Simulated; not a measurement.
# Cu4S3Na, PBE: a self-consistent calculation at fixed positions

Program: an electronic-structure code (development build), plane waves with its own PAW datasets. The cell is a known structure type with other elements put in, at an estimated volume. It was generated, and needn't be a real material. It carries a charge of +1 e.

## Input

Lengths are in Å, energies in eV and positions fractional. Keys for the starting density, mixing and convergence are left out.

```yaml
crystal:
  lattice:
    - [3.810754, 0.0, 0.0]
    - [0.0, 3.810754, 0.0]
    - [0.0, 0.0, 9.216813]
  atoms:
    - { symbol: Cu, position: [0.0, 0.5, 0.16146] }
    - { symbol: Cu, position: [0.5, 0.0, 0.16146] }
    - { symbol: Cu, position: [0.0, 0.5, 0.83854] }
    - { symbol: Cu, position: [0.5, 0.0, 0.83854] }
    - { symbol: S, position: [0.5, 0.5, 0.0] }
    - { symbol: S, position: [0.0, 0.0, 0.30109] }
    - { symbol: S, position: [0.0, 0.0, 0.69891] }
    - { symbol: Na, position: [0.5, 0.5, 0.5] }
kpoints:
  mp_grid: { grid: [5, 5, 2], shift: [0.0, 0.0, 0.5] }
magnetization:
  spin_polarized: false
scf:
  occupations: { method: fermi_dirac }
  lower_state_search: "off"
hamiltonian:
  pseudopotentials: { kind: paw }
  xc: pbe
total_charge: 1
basis:
  ecutwfc: 420
```

## Result

- Free energy: -30705.1934 eV per cell, -3838.1492 eV per atom (its zero depends on the PAW datasets)
- Energy extrapolated to zero smearing: -30705.1091 eV per cell
- Valence electrons: 102
- k-points at the start of the run: 6
- Spin: not polarised

Electrons near each atom are the smooth valence density's integral over a sphere (radii in Å: Cu 1.40, S 1.32, Na 1.40). The spheres may overlap, only waves up to 11 Å⁻¹ are summed, and the values aren't ionic charges.

| Atom | Electrons |
|---|---|
| Cu 1 | 18.67 |
| Cu 2 | 18.67 |
| Cu 3 | 18.67 |
| Cu 4 | 18.67 |
| S 5 | 5.46 |
| S 6 | 5.36 |
| S 7 | 5.36 |
| Na 8 | 8.07 |

Long-wave Fourier components of the smooth valence density, as the integral over the cell of the density times exp(-iG·r), in electrons:

| h k l | d, Å | Re | Im |
|---|---|---|---|
| 0 0 1 | 9.217 | 32.2 | 0.00 |
| 0 0 2 | 4.608 | -24.6 | 0.00 |
| 0 1 0 | 3.811 | -3.53 | 0.00 |
| 1 0 0 | 3.811 | -3.53 | 0.00 |
| 0 1 1 | 3.522 | 1.70 | 0.00 |
| 0 1 -1 | 3.522 | 1.70 | 0.00 |
| 1 0 1 | 3.522 | 1.70 | 0.00 |
| 1 0 -1 | 3.522 | 1.70 | 0.00 |
| 0 0 3 | 3.072 | -58.0 | 0.00 |
| 0 1 2 | 2.937 | -13.0 | 0.00 |
| 0 1 -2 | 2.937 | -13.0 | 0.00 |
| 1 0 2 | 2.937 | -13.0 | 0.00 |
| 1 0 -2 | 2.937 | -13.0 | 0.00 |
| 1 1 0 | 2.695 | -42.5 | 0.00 |

This state isn't known to be the ground state.
